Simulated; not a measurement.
# Cs, r2SCAN: a self-consistent calculation at fixed positions

Program: an electronic-structure code (development build), plane waves with its own PAW datasets. The system is an isolated atom, molecule or cluster in a periodic box.

## Input

Lengths are in Å, energies in eV and positions fractional. Keys for the starting density, mixing and convergence are left out.

```yaml
crystal:
  lattice:
    - [9.058532, 0.0, 0.0]
    - [0.0, 8.290685, 0.0]
    - [0.0, 0.0, 8.964455]
  atoms:
    - { symbol: Cs, position: [0.5, 0.5, 0.5], spin: 1.0 }
kpoints:
  mp_grid: { grid: [1, 1, 1], shift: [0.0, 0.0, 0.0] }
magnetization:
  spin_polarized: true
scf:
  occupations: { method: methfessel_paxton, width: 0.0719 }
hamiltonian:
  pseudopotentials: { kind: paw }
  xc: r2scan
basis:
  ecutwfc: 500
```

## Result

- Free energy: -5685.6413 eV per cell, -5685.6413 eV per atom (its zero depends on the PAW datasets)
- Energy extrapolated to zero smearing: -5685.6413 eV per cell
- Valence electrons: 9
- k-points at the start of the run: 1
- Spin: collinear
- Total spin moment of the cell: about 1.0 μB

Electrons near each atom are the smooth valence density's integral over a sphere (radii in Å: Cs 1.40). The spheres may overlap, only waves up to 11 Å⁻¹ are summed, and the values aren't ionic charges. The spin moments are the program's own, from other spheres that don't overlap.

| Atom | Electrons | Spin moment, μB |
|---|---|---|
| Cs 1 | 6.65 | 0.64 |

Long-wave Fourier components of the smooth valence density, as its integral over the cell times exp(-iG·r), in electrons:

| h k l | d, Å | Re | Im |
|---|---|---|---|
| 1 0 0 | 9.059 | -7.54 | 0.00 |
| 0 0 1 | 8.964 | -7.51 | 0.00 |
| 0 1 0 | 8.291 | -7.26 | 0.00 |
| 1 0 1 | 6.372 | 6.59 | 0.00 |
| 1 0 -1 | 6.372 | 6.59 | 0.00 |
| 1 1 0 | 6.116 | 6.42 | 0.00 |
| 1 -1 0 | 6.116 | 6.42 | 0.00 |
| 0 1 1 | 6.087 | 6.40 | 0.00 |
| 0 1 -1 | 6.087 | 6.40 | 0.00 |
| 1 1 1 | 5.052 | -5.71 | 0.00 |
| 1 1 -1 | 5.052 | -5.71 | 0.00 |
| 1 -1 1 | 5.052 | -5.71 | 0.00 |
| 1 -1 -1 | 5.052 | -5.71 | 0.00 |
| 2 0 0 | 4.529 | 5.29 | 0.00 |

This state isn't known to be the ground state.
